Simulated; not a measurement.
# V4Pd12, PBE: a self-consistent calculation at fixed positions

Program: an electronic-structure code (development build), plane waves with its own PAW datasets. The cell is a known structure type with other elements put in, then strained and with its atoms displaced. It was generated, and needn't be a real material.

## Input

Lengths are in Å, energies in eV and positions fractional. Keys for the starting density, mixing and convergence are left out.

```yaml
crystal:
  lattice:
    - [2.785446, 4.731438, -0.103689]
    - [-2.645328, 4.650541, -0.040958]
    - [-0.103229, -0.137426, 8.834751]
  atoms:
    - { symbol: V, position: [0.00157, 0.994254, 0.007233] }
    - { symbol: V, position: [0.004999, 0.996714, 0.498244] }
    - { symbol: V, position: [0.328842, 0.337998, 0.253877] }
    - { symbol: V, position: [0.66516, 0.65865, 0.745888] }
    - { symbol: Pd, position: [0.837098, 0.838677, 0.238355] }
    - { symbol: Pd, position: [0.175521, 0.671272, 0.747184] }
    - { symbol: Pd, position: [0.339571, 0.832849, 0.245992] }
    - { symbol: Pd, position: [0.157986, 0.174814, 0.742518] }
    - { symbol: Pd, position: [0.827447, 0.321353, 0.238136] }
    - { symbol: Pd, position: [0.651738, 0.187747, 0.747102] }
    - { symbol: Pd, position: [0.524652, 0.482619, 0.005386] }
    - { symbol: Pd, position: [0.509747, 0.996533, 0.501968] }
    - { symbol: Pd, position: [0.010481, 0.49087, 0.99681] }
    - { symbol: Pd, position: [0.499522, 0.484095, 0.495484] }
    - { symbol: Pd, position: [0.491666, 0.00645, 0.002141] }
    - { symbol: Pd, position: [0.998048, 0.521738, 0.508153] }
kpoints:
  mp_grid: { grid: [4, 4, 2], shift: [0.5, 0.0, 0.5] }
magnetization:
  spin_polarized: false
scf:
  occupations: { method: fermi_dirac, width: 0.0835 }
  lower_state_search: "off"
hamiltonian:
  pseudopotentials: { kind: paw }
  xc: pbe
basis:
  ecutwfc: 420
```

## Result

- Free energy: -95326.2677 eV per cell, -5957.8917 eV per atom (its zero depends on the PAW datasets)
- Energy extrapolated to zero smearing: -95326.0128 eV per cell
- Valence electrons: 268
- k-points at the start of the run: 16
- Spin: not polarised

Electrons near each atom are the smooth valence density's integral over a sphere (radii in Å: V 1.40, Pd 1.40). The spheres may overlap, only waves up to 11 Å⁻¹ are summed, and the values aren't ionic charges.

| Atom | Electrons |
|---|---|
| V 1 | 12.24 |
| V 2 | 12.17 |
| V 3 | 12.19 |
| V 4 | 12.18 |
| Pd 5 | 17.57 |
| Pd 6 | 17.55 |
| Pd 7 | 17.54 |
| Pd 8 | 17.54 |
| Pd 9 | 17.61 |
| Pd 10 | 17.55 |
| Pd 11 | 17.61 |
| Pd 12 | 17.55 |
| Pd 13 | 17.54 |
| Pd 14 | 17.58 |
| Pd 15 | 17.54 |
| Pd 16 | 17.56 |

Long-wave Fourier components of the smooth valence density, as the integral over the cell of the density times exp(-iG·r), in electrons:

| h k l | d, Å | Re | Im |
|---|---|---|---|
| 0 0 1 | 8.830 | 0.93 | -0.48 |
| 1 0 0 | 4.758 | -5.86 | 0.62 |
| 1 1 0 | 4.688 | -0.42 | 3.17 |
| 0 1 0 | 4.639 | -5.38 | -3.51 |
| 0 0 2 | 4.415 | 0.24 | -9.99 |
| 1 0 -1 | 4.252 | -7.33 | 1.30 |
| 1 1 -1 | 4.194 | 5.58 | -2.20 |
| 1 0 1 | 4.128 | 9.03 | 2.33 |
| 0 1 1 | 4.114 | 7.78 | -6.92 |
| 0 1 -1 | 4.100 | -7.53 | 1.39 |
| 1 1 1 | 4.089 | -4.46 | -6.09 |
| 1 0 -2 | 3.295 | -11.9 | 4.26 |
| 1 1 -2 | 3.264 | -12.7 | 2.82 |
| 0 1 2 | 3.205 | -8.91 | -1.09 |

This state isn't known to be the ground state.
